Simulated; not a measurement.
# Sb2Na2Ti2O, PBEsol +U: a self-consistent calculation at fixed positions

Program: an electronic-structure code (development build), plane waves with its own PAW datasets. The cell is strained, with displaced atoms. It was generated, and needn't be a real material.

## Input

Lengths are in Å, energies in eV and positions fractional. Keys for the starting density, mixing and convergence are left out.

```yaml
crystal:
  lattice:
    - [-0.002065, 4.158745, -0.002181]
    - [4.161637, -0.002065, 0.000158]
    - [2.07947, 2.082688, -8.295596]
  atoms:
    - { symbol: Sb, position: [0.12066, 0.099146, 0.76947] }
    - { symbol: Sb, position: [0.852393, 0.882905, 0.237036] }
    - { symbol: Na, position: [0.327336, 0.313, 0.374163] }
    - { symbol: Na, position: [0.704386, 0.702288, 0.633882] }
    - { symbol: Ti, position: [0.492345, 0.987578, 0.003342], spin: 1.0 }
    - { symbol: Ti, position: [0.005191, 0.474291, 0.001804], spin: 1.0 }
    - { symbol: O, position: [0.482292, 0.489521, 0.996059] }
kpoints:
  mp_grid: { grid: [5, 5, 2], shift: [0.0, 0.5, 0.0] }
magnetization:
  spin_polarized: true
scf:
  occupations: { method: fermi_dirac, width: 0.1266 }
hamiltonian:
  pseudopotentials: { kind: paw }
  xc: pbesol
  hubbard:
    sites: [{ species: Ti, l: d, u_eff: 4.66 }]
    projectors: all-electron-ortho-atomic
basis:
  ecutwfc: 420
```

## Result

- Free energy: -21274.2236 eV per cell, -3039.1748 eV per atom (its zero depends on the PAW datasets)
- Energy extrapolated to zero smearing: -21274.1932 eV per cell
- Valence electrons: 78
- k-points at the start of the run: 26
- Spin: collinear
- Total spin moment of the cell: about 2.1 μB

Electrons near each atom are the smooth valence density's integral over a sphere (radii in Å: Sb 1.40, Na 1.40, Ti 1.40, O 0.95). The spheres may overlap, only waves up to 11 Å⁻¹ are summed, and the values aren't ionic charges. The spin moments are the program's own, from other spheres that don't overlap.

| Atom | Electrons | Spin moment, μB |
|---|---|---|
| Sb 1 | 13.35 | -0.09 |
| Sb 2 | 13.35 | -0.09 |
| Na 3 | 8.28 | -0.01 |
| Na 4 | 8.28 | -0.01 |
| Ti 5 | 11.03 | 0.84 |
| Ti 6 | 11.08 | 0.77 |
| O 7 | 5.75 | -0.07 |

Long-wave Fourier components of the smooth valence density, as its integral over the cell times exp(-iG·r), in electrons:

| h k l | d, Å | Re | Im |
|---|---|---|---|
| 0 0 1 | 8.295 | 19.1 | 0.03 |
| 0 0 2 | 4.147 | 0.06 | 0.63 |
| 0 1 0 | 4.037 | 7.18 | 0.14 |
| 0 1 1 | 4.037 | 3.95 | -0.24 |
| 1 0 1 | 4.035 | 6.76 | 0.59 |
| 1 0 0 | 4.033 | 4.09 | 0.51 |
| 1 0 2 | 3.325 | -1.35 | -3.65 |
| 0 1 -1 | 3.325 | -2.42 | -1.88 |
| 0 1 2 | 3.325 | -3.66 | -2.86 |
| 1 0 -1 | 3.322 | -4.77 | -3.47 |
| 1 -1 0 | 2.943 | 20.7 | 1.63 |
| 1 1 1 | 2.940 | 20.5 | -0.84 |
| 1 -1 1 | 2.774 | -14.0 | 2.79 |
| 1 -1 -1 | 2.773 | -18.7 | 1.58 |

This state isn't known to be the ground state.
